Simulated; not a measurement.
# Tl2Si2W4, HSE06: a self-consistent calculation at fixed positions

Program: an electronic-structure code (development build), plane waves with its own PAW datasets. The cell is a known structure type with other elements put in, at an estimated volume. It was generated, and needn't be a real material.

## Input

Lengths are in Å, energies in eV and positions fractional. Keys for the starting density, mixing and convergence are left out.

```yaml
crystal:
  lattice:
    - [0.0, 0.0, 5.830796]
    - [3.658672, -3.658672, 2.915398]
    - [3.658672, 3.658672, -2.915398]
  atoms:
    - { symbol: Tl, position: [0.25, 0.0, 0.0] }
    - { symbol: Tl, position: [0.75, 0.0, 0.0] }
    - { symbol: Si, position: [0.75, 0.5, 0.5] }
    - { symbol: Si, position: [0.25, 0.5, 0.5] }
    - { symbol: W, position: [0.657, 0.5, 0.814] }
    - { symbol: W, position: [0.157, 0.186, 0.5] }
    - { symbol: W, position: [0.343, 0.5, 0.186] }
    - { symbol: W, position: [0.843, 0.814, 0.5] }
kpoints:
  mp_grid: { grid: [3, 2, 2], shift: [0, 0, 0] }
magnetization:
  spin_polarized: false
scf:
  occupations: { method: fermi_dirac }
hamiltonian:
  pseudopotentials: { kind: paw }
  xc: hse06
basis:
  ecutwfc: 420
```

## Result

The hybrid ran on the mesh above. Its free energy and density were then corrected to a 4×4×4 mesh, by adding the change that a PBE run showed between the two meshes.

- Free energy: -65694.5625 eV per cell, -8211.8203 eV per atom (its zero depends on the PAW datasets)
- Valence electrons: 90
- k-points at the start of the run: 6
- Spin: not polarised

Electrons near each atom are the smooth valence density's integral over a sphere (radii in Å: Tl 1.40, Si 1.40, W 1.40). The spheres may overlap, only waves up to 11 Å⁻¹ are summed, and the values aren't ionic charges.

| Atom | Electrons |
|---|---|
| Tl 1 | 11.41 |
| Tl 2 | 11.41 |
| Si 3 | 5.18 |
| Si 4 | 5.18 |
| W 5 | 12.53 |
| W 6 | 12.53 |
| W 7 | 12.53 |
| W 8 | 12.53 |

Long-wave Fourier components of the smooth valence density, as its integral over the cell times exp(-iG·r), in electrons:

| h k l | d, Å | Re | Im |
|---|---|---|---|
| 0 0 1 | 5.174 | 1.52 | 0.00 |
| 0 1 0 | 5.174 | 1.52 | 0.00 |
| 0 1 1 | 3.659 | 6.58 | 0.00 |
| 0 1 -1 | 3.659 | 6.58 | 0.00 |
| 2 1 -1 | 2.915 | 12.3 | 0.00 |
| 1 0 1 | 2.854 | -21.1 | 0.00 |
| 1 0 -2 | 2.854 | 21.1 | 0.00 |
| 1 1 1 | 2.854 | 21.2 | 0.00 |
| 1 1 -2 | 2.854 | -21.1 | 0.00 |
| 1 2 0 | 2.854 | -21.1 | 0.00 |
| 1 2 -1 | 2.854 | 21.1 | 0.00 |
| 1 -1 0 | 2.854 | 21.1 | 0.00 |
| 1 -1 -1 | 2.854 | -21.2 | 0.00 |
| 0 0 2 | 2.587 | 16.6 | 0.00 |

This state isn't known to be the ground state.
